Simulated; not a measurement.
# I6Cs2Pt, r2SCAN: a self-consistent calculation at fixed positions

Program: an electronic-structure code (development build), plane waves with its own PAW datasets. The cell is disordered. It was generated, and needn't be a real material.

## Input

Lengths are in Å, energies in eV and positions fractional. Keys for the starting density, mixing and convergence are left out.

```yaml
crystal:
  lattice:
    - [7.854672, -1.006907, -0.696867]
    - [-0.220169, 7.6264, -1.005168]
    - [-1.590215, -0.56774, 6.584898]
  atoms:
    - { symbol: I, position: [0.211681, 0.354744, 0.089601] }
    - { symbol: I, position: [0.112029, 0.133564, 0.41663] }
    - { symbol: I, position: [0.007373, 0.659438, 0.203016] }
    - { symbol: I, position: [0.949051, 0.865241, 0.721897] }
    - { symbol: I, position: [0.749676, 0.032467, 0.022929] }
    - { symbol: I, position: [0.578828, 0.73239, 0.339836] }
    - { symbol: Cs, position: [0.341676, 0.626433, 0.725959] }
    - { symbol: Cs, position: [0.780082, 0.343792, 0.640162] }
    - { symbol: Pt, position: [0.385248, 0.028053, 0.178345] }
kpoints:
  mp_grid: { grid: [3, 3, 3], shift: [0.0, 0.5, 0.5] }
magnetization:
  spin_polarized: false
scf:
  occupations: { method: fermi_dirac }
  lower_state_search: "off"
hamiltonian:
  pseudopotentials: { kind: paw }
  xc: r2scan
basis:
  ecutwfc: 500
```

## Result

- Free energy: -69078.6027 eV per cell, -7675.4003 eV per atom (its zero depends on the PAW datasets)
- Energy extrapolated to zero smearing: -69078.4640 eV per cell
- Valence electrons: 138
- k-points at the start of the run: 14
- Spin: not polarised

Electrons near each atom are the smooth valence density's integral over a sphere (radii in Å: I 1.40, Cs 1.40, Pt 1.40). The spheres may overlap, only waves up to 11 Å⁻¹ are summed, and the values aren't ionic charges.

| Atom | Electrons |
|---|---|
| I 1 | 14.99 |
| I 2 | 15.03 |
| I 3 | 15.05 |
| I 4 | 15.00 |
| I 5 | 15.01 |
| I 6 | 15.01 |
| Cs 7 | 6.68 |
| Cs 8 | 6.67 |
| Pt 9 | 16.54 |

Long-wave Fourier components of the smooth valence density, as the integral over the cell of the density times exp(-iG·r), in electrons:

| h k l | d, Å | Re | Im |
|---|---|---|---|
| 1 0 0 | 7.386 | 16.9 | -7.94 |
| 0 1 0 | 7.353 | 23.3 | 9.36 |
| 0 0 1 | 6.248 | 9.88 | -32.2 |
| 1 -1 0 | 5.896 | 15.8 | 11.9 |
| 1 0 -1 | 5.872 | 14.8 | -12.8 |
| 0 1 -1 | 5.526 | 6.09 | -3.22 |
| 1 1 -1 | 4.757 | 1.36 | -5.14 |
| 1 1 0 | 4.720 | -19.0 | 6.50 |
| 1 -1 -1 | 4.437 | -15.9 | 2.92 |
| 0 1 1 | 4.246 | 2.45 | -10.6 |
| 1 -1 1 | 4.154 | -15.3 | 12.3 |
| 1 0 1 | 4.121 | -18.8 | 9.02 |
| 2 0 -1 | 3.806 | -1.66 | 20.9 |
| 2 0 0 | 3.693 | 3.37 | -3.00 |

This state isn't known to be the ground state.
